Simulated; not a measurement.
# O14PtNa2H6Se2Ag4, PBE: a self-consistent calculation at fixed positions

Program: an electronic-structure code (development build), plane waves with its own PAW datasets. The cell is a stack of two films. It was generated, and needn't be a real material.

## Input

Lengths are in Å, energies in eV and positions fractional. Keys for the starting density, mixing and convergence are left out.

```yaml
crystal:
  lattice:
    - [5.683256, 0.037623, 0.222079]
    - [2.783301, -6.018014, 0.102811]
    - [0.379505, 0.012408, 10.503916]
  atoms:
    - { symbol: O, position: [0.268297, 0.69178, 0.24676] }
    - { symbol: O, position: [0.820479, 0.469802, 0.084527] }
    - { symbol: O, position: [0.749887, 0.805349, 0.349433] }
    - { symbol: O, position: [0.665216, 0.206129, 0.256062] }
    - { symbol: O, position: [0.859675, 0.912143, 0.053912] }
    - { symbol: O, position: [0.213208, 0.071863, 0.177314] }
    - { symbol: Pt, position: [0.851, 0.193326, 0.064747] }
    - { symbol: Na, position: [0.255088, 0.364244, 0.201678] }
    - { symbol: Na, position: [0.666512, 0.555845, 0.309874] }
    - { symbol: H, position: [0.297423, 0.792216, 0.21618] }
    - { symbol: H, position: [0.661518, 0.569734, 0.042934] }
    - { symbol: H, position: [0.751013, 0.844124, 0.24052] }
    - { symbol: H, position: [0.631989, 0.106838, 0.300424] }
    - { symbol: H, position: [0.993161, 0.838589, 0.088476] }
    - { symbol: H, position: [0.167425, 0.065527, 0.268418] }
    - { symbol: O, position: [0.146211, 0.22652, 0.668864] }
    - { symbol: O, position: [0.649846, 0.108007, 0.654361] }
    - { symbol: O, position: [0.324767, 0.413243, 0.818106] }
    - { symbol: O, position: [0.445148, 0.896757, 0.815372] }
    - { symbol: O, position: [0.661597, 0.58637, 0.545127] }
    - { symbol: O, position: [0.151573, 0.709064, 0.543181] }
    - { symbol: O, position: [0.967227, 0.906272, 0.941417] }
    - { symbol: O, position: [0.83761, 0.40362, 0.944256] }
    - { symbol: Se, position: [0.382744, 0.15252, 0.755089] }
    - { symbol: Se, position: [0.397609, 0.65511, 0.460232] }
    - { symbol: Ag, position: [0.725337, 0.481671, 0.743683] }
    - { symbol: Ag, position: [0.077107, 0.835105, 0.743081] }
    - { symbol: Ag, position: [0.106086, 0.321178, 0.470989] }
    - { symbol: Ag, position: [0.726625, 0.975119, 0.465844] }
kpoints:
  mp_grid: { grid: [4, 3, 2], shift: [0.5, 0.5, 0.0] }
magnetization:
  spin_polarized: false
scf:
  occupations: { method: gaussian, width: 0.0286 }
  lower_state_search: "off"
hamiltonian:
  pseudopotentials: { kind: paw }
  xc: pbe
basis:
  ecutwfc: 420
```

## Result

- Free energy: -64797.1775 eV per cell, -2234.3854 eV per atom (its zero depends on the PAW datasets)
- Energy extrapolated to zero smearing: -64797.1721 eV per cell
- Valence electrons: 234
- k-points at the start of the run: 12
- Spin: not polarised

Electrons near each atom are the smooth valence density's integral over a sphere (radii in Å: O 0.95, Pt 1.40, Na 1.40, H 0.66, Se 1.40, Ag 1.40). The spheres may overlap, only waves up to 11 Å⁻¹ are summed, and the values aren't ionic charges.

| Atom | Electrons |
|---|---|
| O 1 | 6.00 |
| O 2 | 6.01 |
| O 3 | 5.98 |
| O 4 | 5.91 |
| O 5 | 6.41 |
| O 6 | 5.80 |
| Pt 7 | 18.05 |
| Na 8 | 8.58 |
| Na 9 | 9.24 |
| H 10 | 1.64 |
| H 11 | 0.99 |
| H 12 | 0.70 |
| H 13 | 1.39 |
| H 14 | 1.55 |
| H 15 | 1.05 |
| O 16 | 5.91 |
| O 17 | 5.74 |
| O 18 | 5.59 |
| O 19 | 5.66 |
| O 20 | 5.73 |
| O 21 | 5.98 |
| O 22 | 5.98 |
| O 23 | 5.73 |
| Se 24 | 17.80 |
| Se 25 | 17.14 |
| Ag 26 | 17.86 |
| Ag 27 | 17.90 |
| Ag 28 | 17.88 |
| Ag 29 | 18.95 |

Long-wave Fourier components of the smooth valence density, as its integral over the cell times exp(-iG·r), in electrons:

| h k l | d, Å | Re | Im |
|---|---|---|---|
| 0 0 1 | 10.481 | -27.1 | 14.5 |
| 0 1 0 | 6.036 | 0.08 | -11.9 |
| 0 0 2 | 5.240 | -12.3 | -0.58 |
| 0 1 -1 | 5.235 | 9.09 | -24.8 |
| 0 1 1 | 5.227 | 7.28 | -14.0 |
| 1 0 0 | 5.165 | 10.2 | 16.2 |
| 1 1 0 | 5.101 | 11.7 | -5.12 |
| 1 0 1 | 4.765 | 29.2 | 11.3 |
| 1 1 1 | 4.712 | 20.5 | -10.4 |
| 1 0 -1 | 4.511 | 8.58 | 11.6 |
| 1 1 -1 | 4.471 | 16.8 | -3.58 |
| 0 1 -2 | 3.961 | 23.8 | 8.17 |
| 0 1 2 | 3.954 | -17.7 | -2.56 |
| 1 0 2 | 3.813 | 22.1 | 7.37 |

This state isn't known to be the ground state.
